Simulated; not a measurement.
# TlO3H3, a composed functional: a self-consistent calculation at fixed positions

Program: an electronic-structure code (development build), plane waves with its own PAW datasets. The system is an isolated atom, molecule or cluster in a periodic box.

## Input

Lengths are in Å, energies in eV and positions fractional. Keys for the starting density, mixing and convergence are left out.

```yaml
crystal:
  lattice:
    - [14.706456, 0.0, 0.0]
    - [0.0, 14.706456, 0.0]
    - [0.0, 0.0, 14.706456]
  atoms:
    - { symbol: Tl, position: [0.5, 0.5, 0.5] }
    - { symbol: O, position: [0.625857564, 0.5, 0.551704403] }
    - { symbol: H, position: [0.628906868, 0.5, 0.617647424] }
    - { symbol: O, position: [0.437071218, 0.608995848, 0.551704403] }
    - { symbol: H, position: [0.435546566, 0.611636623, 0.617647424] }
    - { symbol: O, position: [0.437071218, 0.391004152, 0.551704403] }
    - { symbol: H, position: [0.435546566, 0.388363377, 0.617647424] }
kpoints:
  mp_grid: { grid: [1, 1, 1], shift: [0, 0, 0] }
magnetization:
  spin_polarized: false
scf:
  occupations: { method: fermi_dirac, width: 0.045 }
hamiltonian:
  pseudopotentials: { kind: paw }
  xc: { preset: r2scan0, exx: 0.087 }
basis:
  ecutwfc: 500
```

## Result

- Free energy: -13205.0168 eV per cell, -1886.4310 eV per atom (its zero depends on the PAW datasets)
- Valence electrons: 34
- k-points at the start of the run: 1
- Spin: not polarised

Electrons near each atom are the smooth valence density's integral over a sphere (radii in Å: Tl 1.40, O 0.95, H 0.66). The spheres may overlap, only waves up to 11 Å⁻¹ are summed, and the values aren't ionic charges.

| Atom | Electrons |
|---|---|
| Tl 1 | 11.56 |
| O 2 | 5.84 |
| H 3 | 1.04 |
| O 4 | 5.84 |
| H 5 | 1.04 |
| O 6 | 5.84 |
| H 7 | 1.04 |

Long-wave Fourier components of the smooth valence density, as its integral over the cell times exp(-iG·r), in electrons:

| h k l | d, Å | Re | Im |
|---|---|---|---|
| 0 0 1 | 14.707 | -31.8 | 7.72 |
| 0 1 0 | 14.707 | -30.0 | 0.00 |
| 1 0 0 | 14.707 | -30.0 | -0.43 |
| 0 1 1 | 10.399 | 28.2 | -6.45 |
| 0 1 -1 | 10.399 | 28.2 | 6.45 |
| 1 0 1 | 10.399 | 28.3 | -6.05 |
| 1 0 -1 | 10.399 | 28.0 | 6.84 |
| 1 1 0 | 10.399 | 26.4 | -0.81 |
| 1 -1 0 | 10.399 | 26.4 | -0.81 |
| 1 1 1 | 8.491 | -24.6 | 6.05 |
| 1 1 -1 | 8.491 | -25.1 | -4.57 |
| 1 -1 1 | 8.491 | -24.6 | 6.05 |
| 1 -1 -1 | 8.491 | -25.1 | -4.57 |
| 0 0 2 | 7.353 | 26.0 | -13.4 |

This state isn't known to be the ground state.
